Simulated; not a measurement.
# C2Mn2P2F2, r2SCAN +U: a self-consistent calculation at fixed positions

Program: an electronic-structure code (development build), plane waves with its own PAW datasets. The cell is a known structure type with other elements put in, then strained and with its atoms displaced. It was generated, and needn't be a real material.

## Input

Lengths are in Å, energies in eV and positions fractional. Keys for the starting density, mixing and convergence are left out.

```yaml
crystal:
  lattice:
    - [3.555441, 0.069811, 0.018876]
    - [0.069811, 3.629284, -0.047356]
    - [0.042926, -0.107692, 8.117711]
  atoms:
    - { symbol: C, position: [0.236781, 0.254621, 0.332829], spin: 0.0 }
    - { symbol: C, position: [0.768931, 0.756077, 0.666401], spin: 0.0 }
    - { symbol: Mn, position: [0.254054, 0.748937, 0.995934], spin: 4.5 }
    - { symbol: Mn, position: [0.757964, 0.245195, 0.999887], spin: -4.5 }
    - { symbol: P, position: [0.747578, 0.749505, 0.145293], spin: 0.0 }
    - { symbol: P, position: [0.241523, 0.248902, 0.851095], spin: 0.0 }
    - { symbol: F, position: [0.258149, 0.756678, 0.503592], spin: 0.0 }
    - { symbol: F, position: [0.748745, 0.257412, 0.494867], spin: 0.0 }
kpoints:
  mp_grid: { grid: [5, 5, 3], shift: [0.0, 0.0, 0.5] }
magnetization:
  spin_polarized: true
scf:
  occupations: { method: cold, width: 0.181 }
hamiltonian:
  pseudopotentials: { kind: paw }
  xc: r2scan
  hubbard:
    projectors: all-electron-ortho-atomic
    sites:
      - { species: Mn, l: d, u_eff: 5.85 }
      - { species: F, l: p, u_eff: 0.0 }
    v: [{ species: [Mn, F], l: [d, p], v: 0.27, r_cut: 4.797 }]
basis:
  ecutwfc: 500
```

## Result

- Free energy: -11425.2581 eV per cell, -1428.1573 eV per atom (its zero depends on the PAW datasets)
- Energy extrapolated to zero smearing: -11425.2654 eV per cell
- Valence electrons: 62
- k-points at the start of the run: 38
- Spin: collinear
- Total spin moment of the cell: about 0.0 μB

Electrons near each atom are the smooth valence density's integral over a sphere (radii in Å: C 1.06, Mn 1.40, P 1.39, F 0.96). The spheres may overlap, only waves up to 11 Å⁻¹ are summed, and the values aren't ionic charges. The spin moments are the program's own, from other spheres that don't overlap.

| Atom | Electrons | Spin moment, μB |
|---|---|---|
| C 1 | 2.74 | -0.08 |
| C 2 | 2.75 | 0.06 |
| Mn 3 | 15.46 | 3.54 |
| Mn 4 | 15.47 | -3.49 |
| P 5 | 5.30 | 0.01 |
| P 6 | 5.32 | 0.00 |
| F 7 | 6.53 | -0.03 |
| F 8 | 6.53 | 0.04 |

Long-wave Fourier components of the smooth valence density, as its integral over the cell times exp(-iG·r), in electrons:

| h k l | d, Å | Re | Im |
|---|---|---|---|
| 0 0 1 | 8.115 | 16.2 | 0.35 |
| 0 0 2 | 4.058 | 32.1 | 0.70 |
| 0 1 0 | 3.626 | 0.27 | 0.01 |
| 1 0 0 | 3.553 | 0.51 | 0.00 |
| 0 1 -1 | 3.344 | 1.22 | -0.14 |
| 0 1 1 | 3.278 | -0.72 | 0.18 |
| 1 0 1 | 3.269 | 0.62 | 0.20 |
| 1 0 -1 | 3.241 | 0.32 | -0.15 |
| 0 1 -2 | 2.740 | -5.74 | 0.19 |
| 0 0 3 | 2.705 | 10.2 | 0.56 |
| 1 0 2 | 2.688 | 5.28 | 0.14 |
| 0 1 2 | 2.669 | 5.81 | -0.04 |
| 1 0 -2 | 2.658 | -5.64 | 0.03 |
| 1 1 0 | 2.589 | 23.0 | -0.96 |

This state isn't known to be the ground state.
